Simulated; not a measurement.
# SrHg2, PBE: a self-consistent calculation at fixed positions

Program: an electronic-structure code (development build), plane waves with its own PAW datasets. The cell is a known structure type with other elements put in, at an estimated volume. It was generated, and needn't be a real material.

## Input

Lengths are in Å, energies in eV and positions fractional. Keys for the starting density, mixing and convergence are left out.

```yaml
crystal:
  lattice:
    - [4.88826, 0.0, 0.0]
    - [-2.44413, 4.233361, 0.0]
    - [0.0, 0.0, 3.644065]
  atoms:
    - { symbol: Sr, position: [0.0, 0.0, 0.0] }
    - { symbol: Hg, position: [0.3333, 0.6667, 0.5] }
    - { symbol: Hg, position: [0.6666, 0.3333, 0.5] }
kpoints:
  mp_grid: { grid: [4, 4, 5], shift: [0.0, 0.0, 0.0] }
magnetization:
  spin_polarized: false
scf:
  occupations: { method: fermi_dirac }
  lower_state_search: "off"
hamiltonian:
  pseudopotentials: { kind: paw }
  xc: pbe
basis:
  ecutwfc: 420
```

## Result

- Free energy: -31172.3313 eV per cell, -10390.7771 eV per atom (its zero depends on the PAW datasets)
- Energy extrapolated to zero smearing: -31172.2951 eV per cell
- Valence electrons: 50
- k-points at the start of the run: 21
- Spin: not polarised

Electrons near each atom are the smooth valence density's integral over a sphere (radii in Å: Sr 1.40, Hg 1.40). The spheres may overlap, only waves up to 11 Å⁻¹ are summed, and the values aren't ionic charges.

| Atom | Electrons |
|---|---|
| Sr 1 | 8.07 |
| Hg 2 | 18.70 |
| Hg 3 | 18.70 |

Long-wave Fourier components of the smooth valence density, as the integral over the cell of the density times exp(-iG·r), in electrons:

| h k l | d, Å | Re | Im |
|---|---|---|---|
| 0 1 0 | 4.233 | -9.20 | 0.00 |
| 1 0 0 | 4.233 | -9.20 | 0.00 |
| 1 -1 0 | 4.233 | -9.20 | 0.00 |
| 0 0 1 | 3.644 | -23.1 | 0.00 |
| 0 1 1 | 2.762 | 15.7 | 0.00 |
| 0 1 -1 | 2.762 | 15.7 | 0.00 |
| 1 0 1 | 2.762 | 15.7 | 0.00 |
| 1 0 -1 | 2.762 | 15.7 | 0.00 |
| 1 -1 1 | 2.762 | 15.7 | 0.00 |
| 1 -1 -1 | 2.762 | 15.7 | 0.00 |
| 1 1 0 | 2.444 | 23.7 | 0.01 |
| 1 -2 0 | 2.444 | 23.7 | 0.01 |
| 2 -1 0 | 2.444 | 23.7 | 0.01 |
| 0 2 0 | 2.117 | -5.77 | 0.00 |

This state isn't known to be the ground state.
